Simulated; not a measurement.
# SeO2Yb2, a composed functional: a self-consistent calculation at fixed positions

Program: an electronic-structure code (development build), plane waves with its own PAW datasets. The cell matches entry 2310838 of the Crystallography Open Database, at 0.979 times its volume per atom.

## Input

Lengths are in Å, energies in eV and positions fractional. Keys for the starting density, mixing and convergence are left out.

```yaml
crystal:
  lattice:
    - [1.866997, 3.233733, 0.0]
    - [-1.866997, 3.233733, 0.0]
    - [0.0, 0.0, 6.648913]
  atoms:
    - { symbol: Se, position: [0.0, 0.0, 0.0] }
    - { symbol: O, position: [0.3333, 0.3334, 0.62] }
    - { symbol: O, position: [0.6667, 0.6666, 0.38] }
    - { symbol: Yb, position: [0.3333, 0.3334, 0.29], spin: 1.0 }
    - { symbol: Yb, position: [0.6667, 0.6666, 0.71], spin: -1.0 }
kpoints:
  mp_grid: { grid: [6, 6, 3], shift: [0, 0, 0] }
magnetization:
  spin_polarized: true
scf:
  occupations: { method: fermi_dirac, width: 0.0169 }
hamiltonian:
  pseudopotentials: { kind: paw }
  xc: { exchange: pbe, correlation: pbe, exx: { coeff: 0.257 } }
basis:
  ecutwfc: 420
```

## Result

- Free energy: -34197.9592 eV per cell, -6839.5918 eV per atom (its zero depends on the PAW datasets)
- Energy extrapolated to zero smearing: -34197.9592 eV per cell
- Valence electrons: 76
- k-points at the start of the run: 34
- Spin: collinear
- Total spin moment of the cell: about 0.0 μB

Electrons near each atom are the smooth valence density's integral over a sphere (radii in Å: Se 1.40, O 0.95, Yb 1.40). The spheres may overlap, only waves up to 11 Å⁻¹ are summed, and the values aren't ionic charges. The spin moments are the program's own, from other spheres that don't overlap.

| Atom | Electrons | Spin moment, μB |
|---|---|---|
| Se 1 | 15.32 | 0.00 |
| O 2 | 5.80 | 0.00 |
| O 3 | 5.80 | 0.00 |
| Yb 4 | 22.02 | 0.98 |
| Yb 5 | 22.02 | -0.98 |

Long-wave Fourier components of the smooth valence density, as the integral over the cell of the density times exp(-iG·r), in electrons:

| h k l | d, Å | Re | Im |
|---|---|---|---|
| 0 0 1 | 6.649 | -4.38 | 0.00 |
| 0 0 2 | 3.325 | -17.8 | 0.00 |
| 0 1 0 | 3.234 | -10.4 | 0.00 |
| 1 0 0 | 3.234 | -10.3 | 0.00 |
| 1 1 0 | 3.234 | -10.3 | 0.00 |
| 0 1 1 | 2.908 | -3.35 | 0.00 |
| 0 1 -1 | 2.908 | 39.4 | 0.00 |
| 1 0 1 | 2.908 | -3.37 | 0.00 |
| 1 0 -1 | 2.908 | 39.4 | 0.00 |
| 1 1 1 | 2.908 | 39.4 | 0.00 |
| 1 1 -1 | 2.908 | -3.37 | 0.00 |
| 0 1 2 | 2.318 | 25.5 | 0.00 |
| 0 1 -2 | 2.318 | 15.6 | 0.00 |
| 1 0 2 | 2.318 | 25.5 | 0.00 |

This state isn't known to be the ground state.
